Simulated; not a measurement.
# Bi2Cd2I2Se4, r2SCAN: a self-consistent calculation at fixed positions

Program: an electronic-structure code (development build), plane waves with its own PAW datasets. The cell is strained, with displaced atoms. It was generated, and needn't be a real material.

## Input

Lengths are in Å, energies in eV and positions fractional. Keys for the starting density, mixing and convergence are left out.

```yaml
crystal:
  lattice:
    - [-0.026441, 4.376319, 0.073202]
    - [7.032667, -2.231236, -0.122582]
    - [0.289215, -0.17896, -10.443546]
  atoms:
    - { symbol: Bi, position: [0.255431, 0.576986, 0.327378] }
    - { symbol: Bi, position: [0.716366, 0.430563, 0.682656] }
    - { symbol: Cd, position: [0.962544, 0.979007, 0.486533] }
    - { symbol: Cd, position: [0.031104, 0.020147, 0.012353] }
    - { symbol: I, position: [0.338794, 0.714344, 0.919794] }
    - { symbol: I, position: [0.641106, 0.279971, 0.076677] }
    - { symbol: Se, position: [0.948251, 0.82785, 0.270316] }
    - { symbol: Se, position: [0.080113, 0.165381, 0.750367] }
    - { symbol: Se, position: [0.371187, 0.720343, 0.555482] }
    - { symbol: Se, position: [0.653531, 0.288653, 0.457038] }
kpoints:
  mp_grid: { grid: [4, 3, 2], shift: [0.5, 0.5, 0.5] }
magnetization:
  spin_polarized: false
scf:
  occupations: { method: fermi_dirac }
  lower_state_search: "off"
hamiltonian:
  pseudopotentials: { kind: paw }
  xc: r2scan
basis:
  ecutwfc: 500
```

## Result

- Free energy: -78332.0770 eV per cell, -7833.2077 eV per atom (its zero depends on the PAW datasets)
- Energy extrapolated to zero smearing: -78332.0770 eV per cell
- Valence electrons: 168
- k-points at the start of the run: 12
- Spin: not polarised

Electrons near each atom are the smooth valence density's integral over a sphere (radii in Å: Bi 1.40, Cd 1.40, I 1.40, Se 1.40). The spheres may overlap, only waves up to 11 Å⁻¹ are summed, and the values aren't ionic charges.

| Atom | Electrons |
|---|---|
| Bi 1 | 12.68 |
| Bi 2 | 12.62 |
| Cd 3 | 18.57 |
| Cd 4 | 18.47 |
| I 5 | 15.07 |
| I 6 | 15.09 |
| Se 7 | 15.06 |
| Se 8 | 14.89 |
| Se 9 | 15.03 |
| Se 10 | 15.01 |

Long-wave Fourier components of the smooth valence density, as its integral over the cell times exp(-iG·r), in electrons:

| h k l | d, Å | Re | Im |
|---|---|---|---|
| 0 0 1 | 10.435 | -15.0 | -1.07 |
| 0 1 0 | 7.014 | 15.0 | 1.03 |
| 0 1 1 | 5.931 | 21.9 | -9.81 |
| 0 1 -1 | 5.717 | -3.24 | -3.66 |
| 0 0 2 | 5.217 | 30.4 | 3.33 |
| 0 1 2 | 4.268 | 5.66 | -0.41 |
| 1 -1 0 | 4.189 | 12.1 | -2.48 |
| 1 0 0 | 4.163 | 21.0 | -1.41 |
| 0 1 -2 | 4.109 | 39.1 | -1.83 |
| 1 -1 -1 | 3.948 | 15.0 | -3.18 |
| 1 0 -1 | 3.894 | -5.87 | -3.21 |
| 1 0 1 | 3.840 | 10.1 | -13.9 |
| 1 -1 1 | 3.830 | -10.8 | -2.82 |
| 0 2 0 | 3.507 | -15.8 | -0.42 |

This state isn't known to be the ground state.
